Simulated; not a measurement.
# Si4Ir4Gd4, r2SCAN +U: a self-consistent calculation at fixed positions

Program: an electronic-structure code (development build), plane waves with its own PAW datasets. The cell is a known structure type with other elements put in, then strained and with its atoms displaced. It was generated, and needn't be a real material.

## Input

Lengths are in Å, energies in eV and positions fractional. Keys for the starting density, mixing and convergence are left out.

```yaml
crystal:
  lattice:
    - [6.85146, 0.039266, -0.049382]
    - [0.024204, 4.154454, 0.026863]
    - [-0.054341, 0.047957, 7.423395]
  atoms:
    - { symbol: Si, position: [0.714336, 0.245562, 0.395439] }
    - { symbol: Si, position: [0.782638, 0.750182, 0.896516] }
    - { symbol: Si, position: [0.184958, 0.239156, 0.137158] }
    - { symbol: Si, position: [0.276792, 0.733492, 0.603534] }
    - { symbol: Ir, position: [0.330087, 0.230438, 0.418271] }
    - { symbol: Ir, position: [0.161125, 0.748918, 0.946993] }
    - { symbol: Ir, position: [0.851546, 0.263875, 0.071582] }
    - { symbol: Ir, position: [0.664119, 0.722541, 0.564175] }
    - { symbol: Gd, position: [0.972162, 0.277332, 0.674978] }
    - { symbol: Gd, position: [0.473734, 0.765682, 0.191553] }
    - { symbol: Gd, position: [0.494028, 0.266435, 0.809717] }
    - { symbol: Gd, position: [0.016322, 0.756481, 0.306881] }
kpoints:
  mp_grid: { grid: [3, 4, 3], shift: [0.5, 0.0, 0.5] }
magnetization:
  spin_polarized: false
scf:
  occupations: { method: cold, width: 0.0115 }
hamiltonian:
  pseudopotentials: { kind: paw }
  xc: r2scan
  hubbard:
    projectors: all-electron-ortho-atomic
    sites:
      - { species: Gd, l: f, u_eff: 7.3 }
      - { species: Ir, l: d, u_eff: 3.51 }
basis:
  ecutwfc: 500
```

## Result

- Free energy: -87698.1594 eV per cell, -7308.1799 eV per atom (its zero depends on the PAW datasets)
- Energy extrapolated to zero smearing: -87698.1593 eV per cell
- Valence electrons: 156
- k-points at the start of the run: 19
- Spin: not polarised

Electrons near each atom are the smooth valence density's integral over a sphere (radii in Å: Si 1.40, Ir 1.40, Gd 1.40). The spheres may overlap, only waves up to 11 Å⁻¹ are summed, and the values aren't ionic charges.

| Atom | Electrons |
|---|---|
| Si 1 | 3.66 |
| Si 2 | 3.60 |
| Si 3 | 4.10 |
| Si 4 | 3.54 |
| Ir 5 | 16.39 |
| Ir 6 | 16.23 |
| Ir 7 | 16.33 |
| Ir 8 | 16.28 |
| Gd 9 | 16.14 |
| Gd 10 | 16.20 |
| Gd 11 | 16.10 |
| Gd 12 | 16.26 |

Eigenvalues of the Hubbard occupation matrices (for one spin):

- Ir 5 5d: 0.80 0.81 0.82 0.83 0.85
- Ir 6 5d: 0.79 0.80 0.83 0.85 0.86
- Ir 7 5d: 0.78 0.79 0.84 0.85 0.86
- Ir 8 5d: 0.79 0.80 0.82 0.84 0.86
- Gd 9 4f: 0.00 0.00 0.00 0.97 0.97 0.98 0.99
- Gd 10 4f: 0.00 0.00 0.00 0.96 0.97 0.98 0.98
- Gd 11 4f: 0.00 0.00 0.00 0.97 0.97 0.98 0.99
- Gd 12 4f: 0.00 0.00 0.00 0.96 0.96 0.98 0.98

Long-wave Fourier components of the smooth valence density, as its integral over the cell times exp(-iG·r), in electrons:

| h k l | d, Å | Re | Im |
|---|---|---|---|
| 0 0 1 | 7.422 | -0.89 | -4.55 |
| 1 0 0 | 6.851 | 2.57 | -2.90 |
| 1 0 -1 | 5.071 | 14.6 | -0.65 |
| 1 0 1 | 4.998 | -0.70 | -4.68 |
| 0 1 0 | 4.154 | -3.66 | 0.18 |
| 0 0 2 | 3.711 | -2.71 | -2.20 |
| 0 1 1 | 3.645 | 22.0 | -4.57 |
| 0 1 -1 | 3.605 | -20.8 | 7.39 |
| 1 1 0 | 3.571 | 2.47 | -5.11 |
| 1 -1 0 | 3.534 | -5.86 | -3.33 |
| 2 0 0 | 3.425 | 20.6 | 5.95 |
| 1 0 -2 | 3.283 | -20.5 | 5.96 |
| 1 0 2 | 3.243 | 27.2 | -2.54 |
| 1 1 1 | 3.222 | 27.2 | 2.77 |

This state isn't known to be the ground state.
